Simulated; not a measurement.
# Cd2F4TiNaS2, a composed functional: a self-consistent calculation at fixed positions

Program: an electronic-structure code (development build), plane waves with its own PAW datasets. The cell is a stack of two films. It was generated, and needn't be a real material.

## Input

Lengths are in Å, energies in eV and positions fractional. Keys for the starting density, mixing and convergence are left out.

```yaml
crystal:
  lattice:
    - [3.656712, 0.00032, 0.01029]
    - [1.828078, -3.160846, 0.00059]
    - [0.038057, 0.019451, 13.503359]
  atoms:
    - { symbol: Cd, position: [0.763004, 0.311203, 0.124242] }
    - { symbol: Cd, position: [0.129119, 0.631034, 0.381207] }
    - { symbol: F, position: [0.085642, 0.645161, 0.184373] }
    - { symbol: F, position: [0.43844, 0.96612, 0.44903] }
    - { symbol: F, position: [0.385497, 0.995836, 0.068155] }
    - { symbol: F, position: [0.758505, 0.301479, 0.313925] }
    - { symbol: Ti, position: [0.240295, 0.838753, 0.844965] }
    - { symbol: Na, position: [0.90453, 0.482338, 0.611146] }
    - { symbol: S, position: [0.584296, 0.137504, 0.754109] }
    - { symbol: S, position: [0.897536, 0.493358, 0.926259] }
kpoints:
  mp_grid: { grid: [6, 6, 2], shift: [0.5, 0.5, 0.5] }
magnetization:
  spin_polarized: true
scf:
  occupations: { method: fermi_dirac }
hamiltonian:
  pseudopotentials: { kind: paw }
  xc: { exchange: r2scan, correlation: pbe }
basis:
  ecutwfc: 500
```

## Result

- Free energy: -25587.2436 eV per cell, -2558.7244 eV per atom (its zero depends on the PAW datasets)
- Energy extrapolated to zero smearing: -25587.2044 eV per cell
- Valence electrons: 101
- k-points at the start of the run: 36
- Spin: collinear
- Total spin moment of the cell: about 0.6 μB

Electrons near each atom are the smooth valence density's integral over a sphere (radii in Å: Cd 1.40, F 0.96, Ti 1.40, Na 1.40, S 1.32). The spheres may overlap, only waves up to 11 Å⁻¹ are summed, and the values aren't ionic charges. The spin moments are the program's own, from other spheres that don't overlap.

| Atom | Electrons | Spin moment, μB |
|---|---|---|
| Cd 1 | 18.63 | 0.00 |
| Cd 2 | 18.56 | 0.00 |
| F 3 | 6.76 | 0.00 |
| F 4 | 6.73 | 0.00 |
| F 5 | 6.78 | 0.00 |
| F 6 | 6.74 | 0.00 |
| Ti 7 | 11.10 | 0.49 |
| Na 8 | 8.22 | 0.00 |
| S 9 | 5.57 | -0.01 |
| S 10 | 5.57 | -0.02 |

Long-wave Fourier components of the smooth valence density, as its integral over the cell times exp(-iG·r), in electrons:

| h k l | d, Å | Re | Im |
|---|---|---|---|
| 0 0 1 | 13.503 | 4.53 | -21.2 |
| 0 0 2 | 6.752 | -2.47 | 4.87 |
| 0 0 3 | 4.501 | -7.94 | -23.1 |
| 0 0 4 | 3.376 | -38.5 | -3.09 |
| 1 0 0 | 3.166 | 12.2 | 0.27 |
| 1 1 0 | 3.165 | 7.69 | -2.85 |
| 0 1 0 | 3.161 | -12.5 | 0.99 |
| 1 0 1 | 3.086 | -0.64 | 0.78 |
| 1 1 1 | 3.084 | 21.3 | -21.6 |
| 0 1 -1 | 3.080 | 12.2 | -19.8 |
| 1 1 -1 | 3.079 | 2.65 | -2.35 |
| 1 0 -1 | 3.078 | -9.90 | 12.7 |
| 0 1 1 | 3.076 | 2.26 | 0.58 |
| 1 0 2 | 2.873 | 18.7 | -2.19 |

This state isn't known to be the ground state.
